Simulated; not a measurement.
# O8H4Hg4, r2SCAN: a self-consistent calculation at fixed positions

Program: an electronic-structure code (development build), plane waves with its own PAW datasets. The cell is a known structure type with other elements put in, then strained and with its atoms displaced. It was generated, and needn't be a real material.

## Input

Lengths are in Å, energies in eV and positions fractional. Keys for the starting density, mixing and convergence are left out.

```yaml
crystal:
  lattice:
    - [5.021953, 0.06105, 0.041311]
    - [0.072823, 5.749716, -0.111958]
    - [0.057076, -0.129679, 6.676667]
  atoms:
    - { symbol: O, position: [0.54608, 0.104353, 0.121771] }
    - { symbol: O, position: [0.973087, 0.903925, 0.619124] }
    - { symbol: O, position: [0.02329, 0.391143, 0.862033] }
    - { symbol: O, position: [0.450806, 0.586557, 0.361838] }
    - { symbol: O, position: [0.418142, 0.104472, 0.641665] }
    - { symbol: O, position: [0.102252, 0.90293, 0.106695] }
    - { symbol: O, position: [0.882505, 0.379826, 0.369464] }
    - { symbol: O, position: [0.57679, 0.618144, 0.89002] }
    - { symbol: H, position: [0.348048, 0.006713, 0.133014] }
    - { symbol: H, position: [0.148517, 0.987324, 0.628487] }
    - { symbol: H, position: [0.852762, 0.485007, 0.873414] }
    - { symbol: H, position: [0.640857, 0.507783, 0.36111] }
    - { symbol: Hg, position: [0.233386, 0.488164, 0.605217] }
    - { symbol: Hg, position: [0.255139, 0.489601, 0.096273] }
    - { symbol: Hg, position: [0.741326, 0.999295, 0.374257] }
    - { symbol: Hg, position: [0.742256, 0.994297, 0.877855] }
kpoints:
  mp_grid: { grid: [4, 3, 3], shift: [0.0, 0.0, 0.0] }
magnetization:
  spin_polarized: false
scf:
  occupations: { method: fermi_dirac }
  lower_state_search: "off"
hamiltonian:
  pseudopotentials: { kind: paw }
  xc: r2scan
basis:
  ecutwfc: 500
```

## Result

- Free energy: -59905.9677 eV per cell, -3744.1230 eV per atom (its zero depends on the PAW datasets)
- Energy extrapolated to zero smearing: -59905.7628 eV per cell
- Valence electrons: 132
- k-points at the start of the run: 19
- Spin: not polarised

Electrons near each atom are the smooth valence density's integral over a sphere (radii in Å: O 0.95, H 0.66, Hg 1.40). The spheres may overlap, only waves up to 11 Å⁻¹ are summed, and the values aren't ionic charges.

| Atom | Electrons |
|---|---|
| O 1 | 5.76 |
| O 2 | 5.79 |
| O 3 | 5.83 |
| O 4 | 5.78 |
| O 5 | 5.47 |
| O 6 | 5.47 |
| O 7 | 5.48 |
| O 8 | 5.47 |
| H 9 | 0.76 |
| H 10 | 0.97 |
| H 11 | 1.00 |
| H 12 | 0.94 |
| Hg 13 | 18.55 |
| Hg 14 | 18.57 |
| Hg 15 | 18.55 |
| Hg 16 | 18.64 |

Long-wave Fourier components of the smooth valence density, as its integral over the cell times exp(-iG·r), in electrons:

| h k l | d, Å | Re | Im |
|---|---|---|---|
| 0 0 1 | 6.672 | 2.22 | 0.74 |
| 0 1 0 | 5.745 | 0.79 | -2.83 |
| 1 0 0 | 5.020 | -1.34 | 0.27 |
| 0 1 -1 | 4.441 | 0.53 | 1.24 |
| 0 1 1 | 4.272 | -0.21 | 1.89 |
| 1 0 1 | 4.046 | -0.62 | 4.34 |
| 1 0 -1 | 3.978 | -4.17 | -5.68 |
| 1 1 0 | 3.829 | -2.44 | 50.7 |
| 1 -1 0 | 3.734 | -0.73 | 51.1 |
| 1 1 -1 | 3.339 | -1.41 | 8.44 |
| 0 0 2 | 3.336 | 7.86 | 1.26 |
| 1 -1 1 | 3.313 | -0.70 | 5.25 |
| 1 1 1 | 3.303 | -1.58 | -9.51 |
| 1 -1 -1 | 3.206 | -0.08 | -3.45 |

This state isn't known to be the ground state.
